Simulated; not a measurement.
# Se4CrNb2, PBEsol with spin-orbit coupling: a self-consistent calculation at fixed positions

Program: an electronic-structure code (development build), plane waves with its own PAW datasets. The cell matches entry 1527788 of the Crystallography Open Database, at 1.027 times its volume per atom.

## Input

Lengths are in Å, energies in eV and positions fractional. Keys for the starting density, mixing and convergence are left out.

```yaml
crystal:
  lattice:
    - [0.0, 3.512221, 0.0]
    - [4.009874, -1.75611, 5.544022]
    - [3.068042, 0.0, -5.544022]
  atoms:
    - { symbol: Se, position: [0.6353, 0.2706, 0.9746] }
    - { symbol: Se, position: [0.3647, 0.7294, 0.0254] }
    - { symbol: Cr, position: [0.0, 0.0, 0.0], spin: 3, spin_axis: [0.4842, 0.0, -0.87496] }
    - { symbol: Se, position: [0.899, 0.798, 0.554] }
    - { symbol: Se, position: [0.101, 0.202, 0.446] }
    - { symbol: Nb, position: [0.2575, 0.515, 0.32], spin: -1, spin_axis: [0.4842, 0.0, -0.87496] }
    - { symbol: Nb, position: [0.7425, 0.485, 0.68], spin: 1, spin_axis: [0.4842, 0.0, -0.87496] }
kpoints:
  mp_grid: { grid: [5, 3, 3], shift: [0.0, 0.5, 0.0] }
magnetization:
  noncollinear: true
  spin_orbit: true
scf:
  occupations: { method: fermi_dirac, width: 0.0458 }
hamiltonian:
  pseudopotentials: { kind: paw_fr }
  xc: pbesol
basis:
  ecutwfc: 420
```

## Result

- Free energy: -34044.9545 eV per cell, -4863.5649 eV per atom (its zero depends on the PAW datasets)
- Energy extrapolated to zero smearing: -34044.9411 eV per cell
- Valence electrons: 104
- k-points at the start of the run: 45
- Spin: spinor wavefunctions
- Total spin moment of the cell: about (2.9, -0.3, -1.0) μB

Electrons near each atom are the smooth valence density's integral over a sphere (radii in Å: Se 1.40, Cr 1.40, Nb 1.40). The spheres may overlap, only waves up to 11 Å⁻¹ are summed, and the values aren't ionic charges. The spin moments are the program's own, under a smooth weight round each atom that overlaps its neighbours', so an atom can show some of a neighbour's spin and they needn't add up to the total.

| Atom | Electrons | Spin moment (x, y, z), μB |
|---|---|---|
| Se 1 | 15.12 | -0.02, 0.00, 0.01 |
| Se 2 | 15.12 | -0.02, 0.00, 0.01 |
| Cr 3 | 13.24 | 2.63, -0.29, -0.88 |
| Se 4 | 15.25 | -0.01, 0.00, 0.00 |
| Se 5 | 15.25 | -0.01, 0.00, 0.00 |
| Nb 6 | 11.41 | -0.03, 0.00, 0.01 |
| Nb 7 | 11.41 | -0.03, 0.00, 0.01 |

Long-wave Fourier components of the smooth valence density, as its integral over the cell times exp(-iG·r), in electrons:

| h k l | d, Å | Re | Im |
|---|---|---|---|
| 0 1 0 | 6.193 | -4.39 | 0.00 |
| 0 0 1 | 5.735 | 4.40 | 0.00 |
| 0 1 -1 | 5.544 | 12.4 | 0.00 |
| 0 1 1 | 3.526 | 4.87 | 0.00 |
| 0 2 -1 | 3.394 | 7.34 | 0.00 |
| 1 0 0 | 3.379 | 12.7 | 0.00 |
| 1 -1 0 | 3.379 | 12.7 | 0.00 |
| 0 1 -2 | 3.165 | 1.62 | 0.00 |
| 0 2 0 | 3.096 | -16.5 | 0.00 |
| 1 0 -1 | 3.071 | -1.85 | 0.00 |
| 1 -1 1 | 3.071 | -1.85 | 0.00 |
| 0 0 2 | 2.868 | 37.5 | 0.00 |
| 1 0 1 | 2.774 | -37.6 | 0.00 |
| 1 -1 -1 | 2.774 | -37.6 | 0.00 |

This state isn't known to be the ground state.
